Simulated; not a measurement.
# Ag2Ti2Au6, r2SCAN: a self-consistent calculation at fixed positions

Program: an electronic-structure code (development build), plane waves with its own PAW datasets. The cell is a known structure type with other elements put in, at an estimated volume. It was generated, and needn't be a real material.

## Input

Lengths are in Å, energies in eV and positions fractional. Keys for the starting density, mixing and convergence are left out.

```yaml
crystal:
  lattice:
    - [3.131418, 5.423769, 0.0]
    - [-3.131418, 5.423769, 0.0]
    - [0.0, -3.615846, 5.802172]
  atoms:
    - { symbol: Ag, position: [0.36002, 0.36002, 0.08006] }
    - { symbol: Ag, position: [0.63998, 0.63998, 0.91994] }
    - { symbol: Ti, position: [0.14758, 0.14758, 0.44274] }
    - { symbol: Ti, position: [0.85242, 0.85242, 0.55726] }
    - { symbol: Au, position: [0.56283, 0.95603, 0.73179] }
    - { symbol: Au, position: [0.21293, 0.56283, 0.73179] }
    - { symbol: Au, position: [0.95603, 0.21293, 0.73179] }
    - { symbol: Au, position: [0.43717, 0.04397, 0.26821] }
    - { symbol: Au, position: [0.78707, 0.43717, 0.26821] }
    - { symbol: Au, position: [0.04397, 0.78707, 0.26821] }
kpoints:
  mp_grid: { grid: [4, 4, 3], shift: [0.0, 0.0, 0.5] }
magnetization:
  spin_polarized: false
scf:
  occupations: { method: fermi_dirac }
  lower_state_search: "off"
hamiltonian:
  pseudopotentials: { kind: paw }
  xc: r2scan
basis:
  ecutwfc: 500
```

## Result

- Free energy: -99192.7890 eV per cell, -9919.2789 eV per atom (its zero depends on the PAW datasets)
- Energy extrapolated to zero smearing: -99192.6980 eV per cell
- Valence electrons: 176
- k-points at the start of the run: 26
- Spin: not polarised

Electrons near each atom are the smooth valence density's integral over a sphere (radii in Å: Ag 1.40, Ti 1.40, Au 1.40). The spheres may overlap, only waves up to 11 Å⁻¹ are summed, and the values aren't ionic charges.

| Atom | Electrons |
|---|---|
| Ag 1 | 18.27 |
| Ag 2 | 18.27 |
| Ti 3 | 11.77 |
| Ti 4 | 11.77 |
| Au 5 | 18.07 |
| Au 6 | 18.06 |
| Au 7 | 18.06 |
| Au 8 | 18.07 |
| Au 9 | 18.06 |
| Au 10 | 18.06 |

Long-wave Fourier components of the smooth valence density, as its integral over the cell times exp(-iG·r), in electrons:

| h k l | d, Å | Re | Im |
|---|---|---|---|
| 0 0 1 | 5.802 | -1.09 | 0.00 |
| 0 1 0 | 5.178 | -0.42 | 0.00 |
| 1 0 0 | 5.178 | -0.44 | 0.00 |
| 1 1 -1 | 5.178 | -0.43 | 0.00 |
| 0 1 -1 | 4.603 | -21.6 | 0.00 |
| 1 0 -1 | 4.603 | -21.6 | 0.00 |
| 1 1 0 | 4.603 | -21.6 | 0.00 |
| 0 1 1 | 3.394 | -31.5 | 0.00 |
| 1 0 1 | 3.394 | -31.5 | 0.00 |
| 1 1 -2 | 3.394 | -31.5 | 0.00 |
| 1 2 -1 | 3.131 | 6.61 | 0.00 |
| 1 -1 0 | 3.131 | 6.61 | 0.00 |
| 2 1 -1 | 3.131 | 6.61 | 0.00 |
| 0 1 -2 | 2.930 | 2.15 | 0.00 |

This state isn't known to be the ground state.
